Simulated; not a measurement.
# FSb6K2, PBE: a self-consistent calculation at fixed positions

Program: an electronic-structure code (development build), plane waves with its own PAW datasets. The cell is a known structure type with other elements put in, at an estimated volume. It was generated, and needn't be a real material.

## Input

Lengths are in Å, energies in eV and positions fractional. Keys for the starting density, mixing and convergence are left out.

```yaml
crystal:
  lattice:
    - [0.0, 5.09418, 5.09418]
    - [5.09418, 0.0, 5.09418]
    - [5.09418, 5.09418, 0.0]
  atoms:
    - { symbol: F, position: [0.0, 0.0, 0.0] }
    - { symbol: Sb, position: [0.7601, 0.2399, 0.7601] }
    - { symbol: Sb, position: [0.7601, 0.2399, 0.2399] }
    - { symbol: Sb, position: [0.2399, 0.7601, 0.2399] }
    - { symbol: Sb, position: [0.2399, 0.7601, 0.7601] }
    - { symbol: Sb, position: [0.7601, 0.7601, 0.2399] }
    - { symbol: Sb, position: [0.2399, 0.2399, 0.7601] }
    - { symbol: K, position: [0.75, 0.75, 0.75] }
    - { symbol: K, position: [0.25, 0.25, 0.25] }
kpoints:
  mp_grid: { grid: [3, 3, 3], shift: [0.0, 0.0, 0.0] }
magnetization:
  spin_polarized: false
scf:
  occupations: { method: gaussian, width: 0.0328 }
  lower_state_search: "off"
hamiltonian:
  pseudopotentials: { kind: paw }
  xc: pbe
basis:
  ecutwfc: 420
```

## Result

- Free energy: -42789.0637 eV per cell, -4754.3404 eV per atom (its zero depends on the PAW datasets)
- Energy extrapolated to zero smearing: -42789.0608 eV per cell
- Valence electrons: 115
- k-points at the start of the run: 4
- Spin: not polarised

Electrons near each atom are the smooth valence density's integral over a sphere (radii in Å: F 0.96, Sb 1.40, K 1.40). The spheres may overlap, only waves up to 11 Å⁻¹ are summed, and the values aren't ionic charges.

| Atom | Electrons |
|---|---|
| F 1 | 6.73 |
| Sb 2 | 12.87 |
| Sb 3 | 12.87 |
| Sb 4 | 12.87 |
| Sb 5 | 12.87 |
| Sb 6 | 12.87 |
| Sb 7 | 12.87 |
| K 8 | 7.88 |
| K 9 | 7.88 |

Long-wave Fourier components of the smooth valence density, as its integral over the cell times exp(-iG·r), in electrons:

| h k l | d, Å | Re | Im |
|---|---|---|---|
| 0 0 1 | 5.882 | 11.3 | 0.00 |
| 0 1 0 | 5.882 | 11.3 | 0.00 |
| 1 0 0 | 5.882 | 11.3 | 0.00 |
| 1 1 1 | 5.882 | 11.3 | 0.00 |
| 0 1 1 | 5.094 | 16.5 | 0.00 |
| 1 0 1 | 5.094 | 16.5 | 0.00 |
| 1 1 0 | 5.094 | 16.5 | 0.00 |
| 0 1 -1 | 3.602 | -2.58 | 0.00 |
| 1 0 -1 | 3.602 | -2.58 | 0.00 |
| 1 1 2 | 3.602 | -2.58 | 0.00 |
| 1 2 1 | 3.602 | -2.58 | 0.00 |
| 1 -1 0 | 3.602 | -2.58 | 0.00 |
| 2 1 1 | 3.602 | -2.58 | 0.00 |
| 0 1 2 | 3.072 | 4.26 | 0.00 |

This state isn't known to be the ground state.
